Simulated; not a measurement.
# Ge2Dy, PBEsol: a self-consistent calculation at fixed positions

Program: an electronic-structure code (development build), plane waves with its own PAW datasets. The cell is a known structure type with other elements put in, at an estimated volume. It was generated, and needn't be a real material.

## Input

Lengths are in Å, energies in eV and positions fractional. Keys for the starting density, mixing and convergence are left out.

```yaml
crystal:
  lattice:
    - [0.0, 3.006121, 3.006121]
    - [3.006121, 0.0, 3.006121]
    - [3.006121, 3.006121, 0.0]
  atoms:
    - { symbol: Ge, position: [0.25, 0.25, 0.25] }
    - { symbol: Ge, position: [0.75, 0.75, 0.75] }
    - { symbol: Dy, position: [0.0, 0.0, 0.0] }
kpoints:
  mp_grid: { grid: [5, 5, 5], shift: [0.0, 0.0, 0.0] }
magnetization:
  spin_polarized: false
scf:
  occupations: { method: fermi_dirac }
  lower_state_search: "off"
hamiltonian:
  pseudopotentials: { kind: paw }
  xc: pbesol
basis:
  ecutwfc: 420
```

## Result

- Free energy: -18999.9840 eV per cell, -6333.3280 eV per atom (its zero depends on the PAW datasets)
- Energy extrapolated to zero smearing: -18999.7030 eV per cell
- Valence electrons: 48
- k-points at the start of the run: 10
- Spin: not polarised

Electrons near each atom are the smooth valence density's integral over a sphere (radii in Å: Ge 1.40, Dy 1.40). The spheres may overlap, only waves up to 11 Å⁻¹ are summed, and the values aren't ionic charges.

| Atom | Electrons |
|---|---|
| Ge 1 | 13.24 |
| Ge 2 | 13.24 |
| Dy 3 | 18.70 |

Long-wave Fourier components of the smooth valence density, as its integral over the cell times exp(-iG·r), in electrons:

| h k l | d, Å | Re | Im |
|---|---|---|---|
| 0 0 1 | 3.471 | 14.0 | 0.00 |
| 0 1 0 | 3.471 | 14.0 | 0.00 |
| 1 0 0 | 3.471 | 14.0 | 0.00 |
| 1 1 1 | 3.471 | 14.0 | 0.00 |
| 0 1 1 | 3.006 | -6.63 | 0.00 |
| 1 0 1 | 3.006 | -6.63 | 0.00 |
| 1 1 0 | 3.006 | -6.63 | 0.00 |
| 0 1 -1 | 2.126 | 24.5 | 0.00 |
| 1 0 -1 | 2.126 | 24.5 | 0.00 |
| 1 1 2 | 2.126 | 24.5 | 0.00 |
| 1 2 1 | 2.126 | 24.5 | 0.00 |
| 1 -1 0 | 2.126 | 24.5 | 0.00 |
| 2 1 1 | 2.126 | 24.5 | 0.00 |
| 0 1 2 | 1.813 | 7.50 | 0.00 |

This state isn't known to be the ground state.
